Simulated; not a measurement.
# K2Au2S2, r2SCAN: a self-consistent calculation at fixed positions

Program: an electronic-structure code (development build), plane waves with its own PAW datasets. The cell is a slab in vacuum. It was generated, and needn't be a real material.

## Input

Lengths are in Å, energies in eV and positions fractional. Keys for the starting density, mixing and convergence are left out.

```yaml
crystal:
  lattice:
    - [4.979454, 0.0, 0.0]
    - [-0.002598, 6.447455, 0.0]
    - [0.0, 0.0, 20.74543153]
  atoms:
    - { symbol: K, position: [0.464737, 0.735751, 0.59027124] }
    - { symbol: K, position: [0.344301, 0.262821, 0.40972876] }
    - { symbol: Au, position: [0.906549, 0.974081, 0.49822089] }
    - { symbol: Au, position: [0.899213, 0.487528, 0.49693674] }
    - { symbol: S, position: [0.165915, 0.756443, 0.45282745] }
    - { symbol: S, position: [0.637761, 0.258676, 0.54537714] }
kpoints:
  mp_grid: { grid: [4, 3, 1], shift: [0.0, 0.5, 0.0] }
magnetization:
  spin_polarized: false
scf:
  occupations: { method: gaussian, width: 0.1128 }
  lower_state_search: "off"
hamiltonian:
  pseudopotentials: { kind: paw }
  xc: r2scan
efield:
  axis: 3
  dipole_correction: true
basis:
  ecutwfc: 500
```

## Result

- Free energy: -31227.2279 eV per cell, -5204.5380 eV per atom (its zero depends on the PAW datasets)
- Energy extrapolated to zero smearing: -31227.2279 eV per cell
- Valence electrons: 68
- k-points at the start of the run: 7
- Spin: not polarised

Electrons near each atom are the smooth valence density's integral over a sphere (radii in Å: K 1.40, Au 1.40, S 1.32). The spheres may overlap, only waves up to 11 Å⁻¹ are summed, and the values aren't ionic charges.

| Atom | Electrons |
|---|---|
| K 1 | 7.81 |
| K 2 | 7.81 |
| Au 3 | 18.06 |
| Au 4 | 18.04 |
| S 5 | 5.62 |
| S 6 | 5.47 |

Long-wave Fourier components of the smooth valence density, as its integral over the cell times exp(-iG·r), in electrons:

| h k l | d, Å | Re | Im |
|---|---|---|---|
| 0 0 1 | 20.745 | -63.9 | -0.64 |
| 0 0 2 | 10.373 | 53.3 | 1.21 |
| 0 0 3 | 6.915 | -39.4 | -1.67 |
| 0 1 0 | 6.447 | -1.53 | 1.39 |
| 0 1 1 | 6.157 | -3.45 | -1.41 |
| 0 1 -1 | 6.157 | 6.07 | -1.32 |
| 0 1 2 | 5.476 | 6.57 | 1.33 |
| 0 1 -2 | 5.476 | -8.06 | 1.24 |
| 0 0 4 | 5.186 | 26.6 | 2.01 |
| 1 0 0 | 4.979 | 14.6 | 10.4 |
| 1 0 1 | 4.842 | -20.2 | -14.8 |
| 1 0 -1 | 4.842 | -12.0 | -8.00 |
| 0 1 3 | 4.716 | -6.41 | -1.18 |
| 0 1 -3 | 4.716 | 6.52 | -1.18 |

This state isn't known to be the ground state.
